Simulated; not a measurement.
# Cl4Cu2Au2, r2SCAN +U with spin-orbit coupling: a self-consistent calculation at fixed positions

Program: an electronic-structure code (development build), plane waves with its own PAW datasets. The cell is a known structure type with other elements put in, at an estimated volume. It was generated, and needn't be a real material.

## Input

Lengths are in Å, energies in eV and positions fractional. Keys for the starting density, mixing and convergence are left out.

```yaml
crystal:
  lattice:
    - [3.696145, 0.0, 0.0]
    - [-1.848072, 3.200961, 0.0]
    - [0.0, 0.0, 15.164556]
  atoms:
    - { symbol: Cl, position: [0.3333, 0.6667, 0.0792] }
    - { symbol: Cl, position: [0.6666, 0.3333, 0.5792] }
    - { symbol: Cl, position: [0.3333, 0.6667, 0.4208] }
    - { symbol: Cl, position: [0.6667, 0.3334, 0.9208] }
    - { symbol: Cu, position: [0.0, 0.0, 0.0], spin: 1, spin_axis: [0.0, 0.0, 1.0] }
    - { symbol: Cu, position: [0.0, 0.0, 0.5], spin: 1, spin_axis: [0.0, 0.0, 1.0] }
    - { symbol: Au, position: [0.3333, 0.6667, 0.25] }
    - { symbol: Au, position: [0.6666, 0.3333, 0.75] }
kpoints:
  mp_grid: { grid: [6, 6, 2], shift: [0.0, 0.0, 0.0] }
magnetization:
  noncollinear: true
  spin_orbit: true
scf:
  occupations: { method: fermi_dirac }
hamiltonian:
  pseudopotentials: { kind: paw_fr }
  xc: r2scan
  hubbard:
    projectors: all-electron-ortho-atomic
    sites: [{ species: Cu, l: d, u_eff: 5.33 }]
total_charge: -1
basis:
  ecutwfc: 500
```

## Result

- Free energy: -43862.1535 eV per cell, -5482.7692 eV per atom (its zero depends on the PAW datasets)
- Energy extrapolated to zero smearing: -43862.1155 eV per cell
- Valence electrons: 105
- k-points at the start of the run: 72
- Spin: spinor wavefunctions, with every site's spin moment under 0.01 μB

Electrons near each atom are the smooth valence density's integral over a sphere (radii in Å: Cl 1.28, Cu 1.40, Au 1.40). The spheres may overlap, only waves up to 11 Å⁻¹ are summed, and the values aren't ionic charges.

| Atom | Electrons |
|---|---|
| Cl 1 | 6.32 |
| Cl 2 | 6.32 |
| Cl 3 | 6.32 |
| Cl 4 | 6.32 |
| Cu 5 | 18.57 |
| Cu 6 | 18.57 |
| Au 7 | 17.66 |
| Au 8 | 17.66 |

Eigenvalues of the Hubbard occupation matrices (spin and orbital together):

- Cu 5 3d: 0.99 0.99 0.99 0.99 0.99 0.99 1.00 1.00 1.00 1.00
- Cu 6 3d: 0.99 0.99 0.99 0.99 0.99 0.99 1.00 1.00 1.00 1.00

Long-wave Fourier components of the smooth valence density, as its integral over the cell times exp(-iG·r), in electrons:

| h k l | d, Å | Re | Im |
|---|---|---|---|
| 0 0 2 | 7.582 | 14.9 | 0.00 |
| 0 0 4 | 3.791 | 52.3 | 0.00 |
| 0 1 0 | 3.201 | 10.1 | 0.00 |
| 1 0 0 | 3.201 | 10.1 | -0.01 |
| 1 -1 0 | 3.201 | 10.1 | -0.01 |
| 0 1 1 | 3.132 | 27.1 | 0.00 |
| 0 1 -1 | 3.132 | -27.1 | 0.00 |
| 1 0 1 | 3.132 | -27.1 | -0.01 |
| 1 0 -1 | 3.132 | 27.1 | 0.01 |
| 1 -1 1 | 3.132 | 27.1 | 0.01 |
| 1 -1 -1 | 3.132 | -27.1 | -0.01 |
| 0 1 2 | 2.949 | 36.9 | 0.00 |
| 0 1 -2 | 2.949 | 36.9 | 0.00 |
| 1 0 2 | 2.949 | 36.9 | 0.00 |

This state isn't known to be the ground state.
